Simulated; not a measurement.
# CoPb2, PBE: a self-consistent calculation at fixed positions

Program: an electronic-structure code (development build), plane waves with its own PAW datasets. The cell is a known structure type with other elements put in, at an estimated volume. It was generated, and needn't be a real material.

## Input

Lengths are in Å, energies in eV and positions fractional. Keys for the starting density, mixing and convergence are left out.

```yaml
crystal:
  lattice:
    - [3.44285, 2.011196, 0.0]
    - [3.44285, -2.011196, 0.0]
    - [2.187074, 0.0, -15.290659]
  atoms:
    - { symbol: Co, position: [0.0, 0.0, 0.0] }
    - { symbol: Pb, position: [0.636, 0.636, 0.104] }
    - { symbol: Pb, position: [0.363, 0.363, 0.916] }
kpoints:
  mp_grid: { grid: [5, 5, 2], shift: [0.0, 0.0, 0.0] }
magnetization:
  spin_polarized: false
scf:
  occupations: { method: gaussian, width: 0.0115 }
  lower_state_search: "off"
hamiltonian:
  pseudopotentials: { kind: paw }
  xc: pbe
basis:
  ecutwfc: 420
```

## Result

- Free energy: -28937.2749 eV per cell, -9645.7583 eV per atom (its zero depends on the PAW datasets)
- Energy extrapolated to zero smearing: -28937.2746 eV per cell
- Valence electrons: 45
- k-points at the start of the run: 18
- Spin: not polarised

Electrons near each atom are the smooth valence density's integral over a sphere (radii in Å: Co 1.39, Pb 1.40). The spheres may overlap, only waves up to 11 Å⁻¹ are summed, and the values aren't ionic charges.

| Atom | Electrons |
|---|---|
| Co 1 | 16.54 |
| Pb 2 | 11.94 |
| Pb 3 | 12.06 |

Long-wave Fourier components of the smooth valence density, as its integral over the cell times exp(-iG·r), in electrons:

| h k l | d, Å | Re | Im |
|---|---|---|---|
| 0 0 1 | 15.291 | 39.3 | -1.42 |
| 0 0 2 | 7.645 | 25.6 | -1.18 |
| 0 0 3 | 5.097 | 10.9 | 0.83 |
| 0 0 4 | 3.823 | 1.22 | 3.29 |
| 0 1 0 | 3.464 | 2.39 | -0.03 |
| 1 0 0 | 3.464 | 2.39 | -0.03 |
| 0 1 1 | 3.432 | 11.4 | 0.13 |
| 1 0 1 | 3.432 | 11.4 | 0.13 |
| 1 1 1 | 3.431 | 2.17 | 0.64 |
| 1 1 0 | 3.408 | 11.0 | -0.02 |
| 0 1 -1 | 3.327 | -2.56 | -1.05 |
| 1 0 -1 | 3.327 | -2.56 | -1.05 |
| 1 1 2 | 3.291 | -2.48 | 1.89 |
| 0 1 2 | 3.244 | 20.3 | -0.89 |

This state isn't known to be the ground state.
